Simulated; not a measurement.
# LaAs, r2SCAN0: a self-consistent calculation at fixed positions

Program: an electronic-structure code (development build), plane waves with its own PAW datasets. The cell is a known structure type with other elements put in, at an estimated volume. It was generated, and needn't be a real material.

## Input

Lengths are in Å, energies in eV and positions fractional. Keys for the starting density, mixing and convergence are left out.

```yaml
crystal:
  lattice:
    - [0.0, 3.095948, 3.095948]
    - [3.095948, 0.0, 3.095948]
    - [3.095948, 3.095948, 0.0]
  atoms:
    - { symbol: La, position: [0.0, 0.0, 0.0] }
    - { symbol: As, position: [0.5, 0.5, 0.5] }
kpoints:
  mp_grid: { grid: [3, 3, 3], shift: [0, 0, 0] }
magnetization:
  spin_polarized: false
scf:
  occupations: { method: fermi_dirac }
hamiltonian:
  pseudopotentials: { kind: paw }
  xc: r2scan0
basis:
  ecutwfc: 500
```

## Result

The hybrid ran on the mesh above. Its free energy and density were then corrected to a 5×5×5 mesh, by adding the change that an r2SCAN run showed between the two meshes.

- Free energy: -11132.1694 eV per cell, -5566.0847 eV per atom (its zero depends on the PAW datasets)
- Valence electrons: 26
- k-points at the start of the run: 4
- Spin: not polarised

Electrons near each atom are the smooth valence density's integral over a sphere (radii in Å: La 1.40, As 1.40). The spheres may overlap, only waves up to 11 Å⁻¹ are summed, and the values aren't ionic charges.

| Atom | Electrons |
|---|---|
| La 1 | 8.08 |
| As 2 | 14.27 |

Long-wave Fourier components of the smooth valence density, as its integral over the cell times exp(-iG·r), in electrons:

| h k l | d, Å | Re | Im |
|---|---|---|---|
| 0 0 1 | 3.575 | -6.21 | 0.00 |
| 0 1 0 | 3.575 | -6.21 | 0.00 |
| 1 0 0 | 3.575 | -6.21 | 0.00 |
| 1 1 1 | 3.575 | -6.21 | 0.00 |
| 0 1 1 | 3.096 | 14.5 | 0.00 |
| 1 0 1 | 3.096 | 14.5 | 0.00 |
| 1 1 0 | 3.096 | 14.5 | 0.00 |
| 0 1 -1 | 2.189 | 9.68 | 0.00 |
| 1 0 -1 | 2.189 | 9.68 | 0.00 |
| 1 1 2 | 2.189 | 9.68 | 0.00 |
| 1 2 1 | 2.189 | 9.68 | 0.00 |
| 1 -1 0 | 2.189 | 9.68 | 0.00 |
| 2 1 1 | 2.189 | 9.68 | 0.00 |
| 0 1 2 | 1.867 | -5.47 | 0.00 |

This state isn't known to be the ground state.
